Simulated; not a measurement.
# Y4OSb2, PBE: a self-consistent calculation at fixed positions

Program: an electronic-structure code (development build), plane waves with its own PAW datasets. The cell is a known structure type with other elements put in, then strained and with its atoms displaced. It was generated, and needn't be a real material.

## Input

Lengths are in Å, energies in eV and positions fractional. Keys for the starting density, mixing and convergence are left out.

```yaml
crystal:
  lattice:
    - [-0.021209, 4.358074, 0.123867]
    - [4.683959, -0.021209, 0.023292]
    - [2.290683, 1.952029, -7.95393]
  atoms:
    - { symbol: "Y", position: [0.512647, 0.00478, 0.999979] }
    - { symbol: "Y", position: [0.987713, 0.511086, 0.993515] }
    - { symbol: "Y", position: [0.351991, 0.291897, 0.33669] }
    - { symbol: "Y", position: [0.636212, 0.665484, 0.68581] }
    - { symbol: O, position: [0.491263, 0.484571, 0.997243] }
    - { symbol: Sb, position: [0.154377, 0.120058, 0.709848] }
    - { symbol: Sb, position: [0.877162, 0.82164, 0.28751] }
kpoints:
  mp_grid: { grid: [4, 4, 3], shift: [0.5, 0.5, 0.0] }
magnetization:
  spin_polarized: false
scf:
  occupations: { method: fermi_dirac }
  lower_state_search: "off"
hamiltonian:
  pseudopotentials: { kind: paw }
  xc: pbe
basis:
  ecutwfc: 420
```

## Result

- Free energy: -28938.2232 eV per cell, -4134.0319 eV per atom (its zero depends on the PAW datasets)
- Energy extrapolated to zero smearing: -28938.1330 eV per cell
- Valence electrons: 80
- k-points at the start of the run: 24
- Spin: not polarised

Electrons near each atom are the smooth valence density's integral over a sphere (radii in Å: Y 1.40, O 0.95, Sb 1.40). The spheres may overlap, only waves up to 11 Å⁻¹ are summed, and the values aren't ionic charges.

| Atom | Electrons |
|---|---|
| Y 1 | 9.15 |
| Y 2 | 9.26 |
| Y 3 | 8.88 |
| Y 4 | 8.93 |
| O 5 | 5.75 |
| Sb 6 | 13.29 |
| Sb 7 | 13.25 |

Long-wave Fourier components of the smooth valence density, as its integral over the cell times exp(-iG·r), in electrons:

| h k l | d, Å | Re | Im |
|---|---|---|---|
| 0 0 1 | 8.018 | 9.67 | 1.08 |
| 0 1 0 | 4.508 | 2.59 | 1.57 |
| 0 1 1 | 4.483 | -0.32 | 1.62 |
| 1 0 0 | 4.261 | 0.28 | -0.91 |
| 1 0 1 | 4.143 | 2.16 | 0.05 |
| 0 0 2 | 4.009 | -8.22 | 1.58 |
| 0 1 -1 | 3.541 | -11.1 | -0.60 |
| 0 1 2 | 3.505 | -10.6 | -4.60 |
| 1 0 -1 | 3.471 | -10.7 | 3.77 |
| 1 0 2 | 3.287 | -10.9 | 1.22 |
| 1 -1 0 | 3.204 | 22.0 | -7.02 |
| 1 1 1 | 3.173 | 22.9 | 3.96 |
| 1 -1 -1 | 3.010 | -11.1 | 0.34 |
| 1 1 0 | 2.999 | -15.2 | 0.01 |

This state isn't known to be the ground state.
